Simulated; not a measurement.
# Cr2Cl4, r2SCAN: a self-consistent calculation at fixed positions

Program: an electronic-structure code (development build), plane waves with its own PAW datasets. The cell is a known structure type with other elements put in, at an estimated volume. It was generated, and needn't be a real material.

## Input

Lengths are in Å, energies in eV and positions fractional. Keys for the starting density, mixing and convergence are left out.

```yaml
crystal:
  lattice:
    - [5.89087599, 0.0, 0.0]
    - [0.0, 5.89087599, 0.0]
    - [0.0, 0.0, 3.87237721]
  atoms:
    - { symbol: Cr, position: [0.0, 0.0, 0.0], spin: 4.0 }
    - { symbol: Cr, position: [0.5, 0.5, 0.5], spin: 4.0 }
    - { symbol: Cl, position: [0.304, 0.304, 0.0] }
    - { symbol: Cl, position: [0.696, 0.696, 0.0] }
    - { symbol: Cl, position: [0.804, 0.196, 0.5] }
    - { symbol: Cl, position: [0.196, 0.804, 0.5] }
kpoints:
  mp_grid: { grid: [3, 3, 5], shift: [0.0, 0.0, 0.0] }
magnetization:
  spin_polarized: true
scf:
  occupations: { method: fermi_dirac, width: 0.0675 }
hamiltonian:
  pseudopotentials: { kind: paw }
  xc: r2scan
basis:
  ecutwfc: 500
```

## Result

- Free energy: -11107.5535 eV per cell, -1851.2589 eV per atom (its zero depends on the PAW datasets)
- Energy extrapolated to zero smearing: -11107.5344 eV per cell
- Valence electrons: 56
- k-points at the start of the run: 9
- Spin: collinear
- Total spin moment of the cell: about 8.0 μB

Electrons near each atom are the smooth valence density's integral over a sphere (radii in Å: Cr 1.40, Cl 1.28). The spheres may overlap, only waves up to 11 Å⁻¹ are summed, and the values aren't ionic charges. The spin moments are the program's own, from other spheres that don't overlap.

| Atom | Electrons | Spin moment, μB |
|---|---|---|
| Cr 1 | 12.89 | 3.60 |
| Cr 2 | 12.89 | 3.60 |
| Cl 3 | 6.27 | -0.02 |
| Cl 4 | 6.27 | -0.02 |
| Cl 5 | 6.27 | -0.02 |
| Cl 6 | 6.27 | -0.02 |

Long-wave Fourier components of the smooth valence density, as the integral over the cell of the density times exp(-iG·r), in electrons:

| h k l | d, Å | Re | Im |
|---|---|---|---|
| 1 1 0 | 4.165 | 24.0 | 0.00 |
| 1 -1 0 | 4.165 | 24.0 | 0.00 |
| 0 1 1 | 3.236 | 14.4 | 0.00 |
| 0 1 -1 | 3.236 | 14.4 | 0.00 |
| 1 0 1 | 3.236 | 14.4 | 0.00 |
| 1 0 -1 | 3.236 | 14.4 | 0.00 |
| 0 2 0 | 2.945 | 7.97 | 0.00 |
| 2 0 0 | 2.945 | 7.97 | 0.00 |
| 1 1 1 | 2.836 | -11.5 | 0.00 |
| 1 1 -1 | 2.836 | -11.5 | 0.00 |
| 1 -1 1 | 2.836 | 11.5 | 0.00 |
| 1 -1 -1 | 2.836 | 11.5 | 0.00 |
| 1 2 0 | 2.635 | 6.73 | 0.00 |
| 1 -2 0 | 2.635 | -6.73 | 0.00 |

This state isn't known to be the ground state.
